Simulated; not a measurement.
# AlPO4, r2SCAN: a self-consistent calculation at fixed positions

Program: an electronic-structure code (development build), plane waves with its own PAW datasets. The cell is a known structure type with other elements put in, at an estimated volume. It was generated, and needn't be a real material.

## Input

Lengths are in Å, energies in eV and positions fractional. Keys for the starting density, mixing and convergence are left out.

```yaml
crystal:
  lattice:
    - [-2.379803, 2.379803, 3.224875]
    - [2.379803, -2.379803, 3.224875]
    - [2.379803, 2.379803, -3.224875]
  atoms:
    - { symbol: Al, position: [0.0, 0.0, 0.0] }
    - { symbol: P, position: [0.25, 0.75, 0.5] }
    - { symbol: O, position: [0.389, 0.35, 0.503] }
    - { symbol: O, position: [0.65, 0.153, 0.039] }
    - { symbol: O, position: [0.847, 0.886, 0.497] }
    - { symbol: O, position: [0.114, 0.611, 0.961] }
kpoints:
  mp_grid: { grid: [5, 5, 5], shift: [0.0, 0.0, 0.0] }
magnetization:
  spin_polarized: false
scf:
  occupations: { method: fermi_dirac, width: 0.0753 }
  lower_state_search: "off"
hamiltonian:
  pseudopotentials: { kind: paw }
  xc: r2scan
basis:
  ecutwfc: 500
```

## Result

- Free energy: -3570.3568 eV per cell, -595.0595 eV per atom (its zero depends on the PAW datasets)
- Energy extrapolated to zero smearing: -3570.3566 eV per cell
- Valence electrons: 32
- k-points at the start of the run: 21
- Spin: not polarised

Electrons near each atom are the smooth valence density's integral over a sphere (radii in Å: Al 1.40, P 1.39, O 0.95). The spheres may overlap, only waves up to 11 Å⁻¹ are summed, and the values aren't ionic charges.

| Atom | Electrons |
|---|---|
| Al 1 | 3.41 |
| P 2 | 4.40 |
| O 3 | 5.54 |
| O 4 | 5.54 |
| O 5 | 5.54 |
| O 6 | 5.54 |

Long-wave Fourier components of the smooth valence density, as the integral over the cell of the density times exp(-iG·r), in electrons:

| h k l | d, Å | Re | Im |
|---|---|---|---|
| 0 1 0 | 3.830 | 0.68 | 0.55 |
| 0 1 -1 | 3.830 | 0.68 | -0.55 |
| 1 0 0 | 3.830 | 0.68 | -0.55 |
| 1 0 -1 | 3.830 | 0.68 | 0.55 |
| 0 0 1 | 3.365 | -1.37 | 0.00 |
| 1 -1 0 | 3.365 | -1.37 | 0.00 |
| 1 1 -1 | 3.225 | 0.47 | 0.00 |
| 1 -1 1 | 2.380 | -13.5 | 0.00 |
| 1 -1 -1 | 2.380 | -13.5 | 0.00 |
| 0 2 -1 | 2.329 | 0.82 | -14.1 |
| 1 1 0 | 2.329 | 0.82 | 14.1 |
| 1 1 -2 | 2.329 | 0.82 | 14.1 |
| 2 0 -1 | 2.329 | 0.82 | -14.1 |
| 0 1 1 | 2.021 | -2.04 | -1.33 |

This state isn't known to be the ground state.
